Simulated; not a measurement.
# Pd4Ge4, PBE: a self-consistent calculation at fixed positions

Program: an electronic-structure code (development build), plane waves with its own PAW datasets. The cell matches entry 9008936 of the Crystallography Open Database, at 1.012 times its volume per atom.

## Input

Lengths are in Å, energies in eV and positions fractional. Keys for the starting density, mixing and convergence are left out.

```yaml
crystal:
  lattice:
    - [6.284258, 0.0, 0.0]
    - [0.0, 5.805333, 0.0]
    - [0.0, 0.0, 3.495047]
  atoms:
    - { symbol: Pd, position: [0.166, 0.005, 0.25] }
    - { symbol: Pd, position: [0.834, 0.995, 0.75] }
    - { symbol: Pd, position: [0.666, 0.495, 0.75] }
    - { symbol: Pd, position: [0.334, 0.505, 0.25] }
    - { symbol: Ge, position: [0.575, 0.19, 0.25] }
    - { symbol: Ge, position: [0.425, 0.81, 0.75] }
    - { symbol: Ge, position: [0.075, 0.31, 0.75] }
    - { symbol: Ge, position: [0.925, 0.69, 0.25] }
kpoints:
  mp_grid: { grid: [3, 3, 5], shift: [0.5, 0.0, 0.0] }
magnetization:
  spin_polarized: false
scf:
  occupations: { method: fermi_dirac }
  lower_state_search: "off"
hamiltonian:
  pseudopotentials: { kind: paw }
  xc: pbe
basis:
  ecutwfc: 420
```

## Result

- Free energy: -45074.2259 eV per cell, -5634.2782 eV per atom (its zero depends on the PAW datasets)
- Energy extrapolated to zero smearing: -45074.2009 eV per cell
- Valence electrons: 128
- k-points at the start of the run: 12
- Spin: not polarised

Electrons near each atom are the smooth valence density's integral over a sphere (radii in Å: Pd 1.40, Ge 1.40). The spheres may overlap, only waves up to 11 Å⁻¹ are summed, and the values aren't ionic charges.

| Atom | Electrons |
|---|---|
| Pd 1 | 17.58 |
| Pd 2 | 17.58 |
| Pd 3 | 17.58 |
| Pd 4 | 17.58 |
| Ge 5 | 13.04 |
| Ge 6 | 13.04 |
| Ge 7 | 13.04 |
| Ge 8 | 13.04 |

Long-wave Fourier components of the smooth valence density, as its integral over the cell times exp(-iG·r), in electrons:

| h k l | d, Å | Re | Im |
|---|---|---|---|
| 1 1 0 | 4.264 | 14.0 | 0.00 |
| 1 -1 0 | 4.264 | 14.0 | 0.00 |
| 2 0 0 | 3.142 | -0.50 | 0.00 |
| 1 0 1 | 3.054 | -23.1 | 0.00 |
| 1 0 -1 | 3.054 | 23.1 | 0.00 |
| 0 2 0 | 2.903 | 17.7 | 0.00 |
| 2 1 0 | 2.763 | -28.7 | 0.00 |
| 2 -1 0 | 2.763 | 28.7 | 0.00 |
| 1 1 1 | 2.703 | 29.3 | 0.00 |
| 1 1 -1 | 2.703 | -29.3 | 0.00 |
| 1 -1 1 | 2.703 | -29.3 | 0.00 |
| 1 -1 -1 | 2.703 | 29.3 | 0.00 |
| 1 2 0 | 2.635 | 8.84 | 0.00 |
| 1 -2 0 | 2.635 | -8.84 | 0.00 |

This state isn't known to be the ground state.
